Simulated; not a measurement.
# Ba2Ge2Li2, r2SCAN with spin-orbit coupling: a self-consistent calculation at fixed positions

Program: an electronic-structure code (development build), plane waves with its own PAW datasets. The cell is a known structure type with other elements put in, at an estimated volume. It was generated, and needn't be a real material.

## Input

Lengths are in Å, energies in eV and positions fractional. Keys for the starting density, mixing and convergence are left out.

```yaml
crystal:
  lattice:
    - [4.654309, 0.0, 0.0]
    - [-2.327154, 4.030754, 0.0]
    - [0.0, 0.0, 8.565175]
  atoms:
    - { symbol: Ba, position: [0.0, 0.0, 0.0] }
    - { symbol: Ba, position: [0.0, 0.0, 0.5] }
    - { symbol: Ge, position: [0.6667, 0.3333, 0.25] }
    - { symbol: Ge, position: [0.3334, 0.6667, 0.75] }
    - { symbol: Li, position: [0.3333, 0.6667, 0.25] }
    - { symbol: Li, position: [0.6666, 0.3333, 0.75] }
kpoints:
  mp_grid: { grid: [5, 5, 2], shift: [0.0, 0.0, 0.5] }
magnetization:
  noncollinear: true
  spin_orbit: true
scf:
  occupations: { method: fermi_dirac, width: 0.0117 }
hamiltonian:
  pseudopotentials: { kind: paw_fr }
  xc: r2scan
basis:
  ecutwfc: 500
```

## Result

- Free energy: -20915.0640 eV per cell, -3485.8440 eV per atom (its zero depends on the PAW datasets)
- Energy extrapolated to zero smearing: -20915.0595 eV per cell
- Valence electrons: 54
- k-points at the start of the run: 9
- Spin: spinor wavefunctions, with every site's spin moment under 0.01 μB

Electrons near each atom are the smooth valence density's integral over a sphere (radii in Å: Ba 1.40, Ge 1.40, Li 1.40). The spheres may overlap, only waves up to 11 Å⁻¹ are summed, and the values aren't ionic charges.

| Atom | Electrons |
|---|---|
| Ba 1 | 7.31 |
| Ba 2 | 7.31 |
| Ge 3 | 12.86 |
| Ge 4 | 12.86 |
| Li 5 | 2.71 |
| Li 6 | 2.71 |

Long-wave Fourier components of the smooth valence density, as its integral over the cell times exp(-iG·r), in electrons:

| h k l | d, Å | Re | Im |
|---|---|---|---|
| 0 0 2 | 4.283 | -16.5 | 0.00 |
| 0 1 0 | 4.031 | -2.93 | 0.00 |
| 1 0 0 | 4.031 | -2.94 | 0.00 |
| 1 -1 0 | 4.031 | -2.94 | 0.00 |
| 0 1 1 | 3.647 | -15.2 | 0.00 |
| 0 1 -1 | 3.647 | 15.2 | 0.00 |
| 1 0 1 | 3.647 | 15.2 | -0.01 |
| 1 0 -1 | 3.647 | -15.2 | 0.01 |
| 1 -1 1 | 3.647 | -15.2 | 0.01 |
| 1 -1 -1 | 3.647 | 15.2 | -0.01 |
| 0 1 2 | 2.935 | 18.0 | 0.00 |
| 0 1 -2 | 2.935 | 18.0 | 0.00 |
| 1 0 2 | 2.935 | 18.0 | 0.00 |
| 1 0 -2 | 2.935 | 18.0 | 0.00 |

A later search on this cell and these settings reached a state 22 meV per atom lower, so the state above isn't the ground state.
